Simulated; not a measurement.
# SnB2O6Te, PBE with spin-orbit coupling: a self-consistent calculation at fixed positions

Program: an electronic-structure code (development build), plane waves with its own PAW datasets. The cell is a known structure type with other elements put in, at an estimated volume. It was generated, and needn't be a real material.

## Input

Lengths are in Å, energies in eV and positions fractional. Keys for the starting density, mixing and convergence are left out.

```yaml
crystal:
  lattice:
    - [2.480135, 4.295718, 0.0]
    - [-2.480135, 4.295718, 0.0]
    - [-2.480135, 1.431902, 5.24445]
  atoms:
    - { symbol: Sn, position: [0.5, 0.0, 0.5] }
    - { symbol: B, position: [0.27, 0.46, 0.81] }
    - { symbol: B, position: [0.73, 0.54, 0.19] }
    - { symbol: O, position: [0.524, 0.243, 0.735] }
    - { symbol: O, position: [0.233, 0.789, 0.735] }
    - { symbol: O, position: [0.978, 0.498, 0.735] }
    - { symbol: O, position: [0.476, 0.757, 0.265] }
    - { symbol: O, position: [0.767, 0.211, 0.265] }
    - { symbol: O, position: [0.022, 0.502, 0.265] }
    - { symbol: Te, position: [0.0, 0.0, 0.0] }
kpoints:
  mp_grid: { grid: [4, 5, 4], shift: [0.0, 0.0, 0.0] }
magnetization:
  noncollinear: true
  spin_orbit: true
scf:
  occupations: { method: fermi_dirac }
hamiltonian:
  pseudopotentials: { kind: paw_fr }
  xc: pbe
basis:
  ecutwfc: 420
```

## Result

- Free energy: -16723.6197 eV per cell, -1672.3620 eV per atom (its zero depends on the PAW datasets)
- Energy extrapolated to zero smearing: -16723.6128 eV per cell
- Valence electrons: 72
- k-points at the start of the run: 42
- Spin: spinor wavefunctions, with every site's spin moment under 0.01 μB

Electrons near each atom are the smooth valence density's integral over a sphere (radii in Å: Sn 1.40, B 1.15, O 0.95, Te 1.40). The spheres may overlap, only waves up to 11 Å⁻¹ are summed, and the values aren't ionic charges.

| Atom | Electrons |
|---|---|
| Sn 1 | 12.29 |
| B 2 | 4.92 |
| B 3 | 4.92 |
| O 4 | 5.82 |
| O 5 | 5.82 |
| O 6 | 5.82 |
| O 7 | 5.82 |
| O 8 | 5.82 |
| O 9 | 5.82 |
| Te 10 | 13.89 |

Long-wave Fourier components of the smooth valence density, as its integral over the cell times exp(-iG·r), in electrons:

| h k l | d, Å | Re | Im |
|---|---|---|---|
| 0 0 1 | 5.245 | -0.04 | 0.00 |
| 1 1 0 | 4.144 | 2.09 | 0.00 |
| 1 0 0 | 4.144 | 2.09 | 0.00 |
| 0 1 1 | 4.144 | 2.09 | 0.00 |
| 0 1 0 | 3.770 | 10.2 | 0.00 |
| 1 0 -1 | 3.770 | 10.2 | 0.00 |
| 1 1 1 | 3.770 | 10.2 | 0.00 |
| 1 1 -1 | 2.901 | 24.9 | 0.00 |
| 0 1 2 | 2.901 | 24.9 | 0.00 |
| 1 0 1 | 2.901 | 24.9 | 0.00 |
| 0 0 2 | 2.622 | -10.0 | 0.00 |
| 0 1 -1 | 2.538 | 0.21 | 0.00 |
| 1 0 -2 | 2.538 | 0.21 | 0.00 |
| 1 1 2 | 2.538 | 0.21 | 0.00 |

This state isn't known to be the ground state.
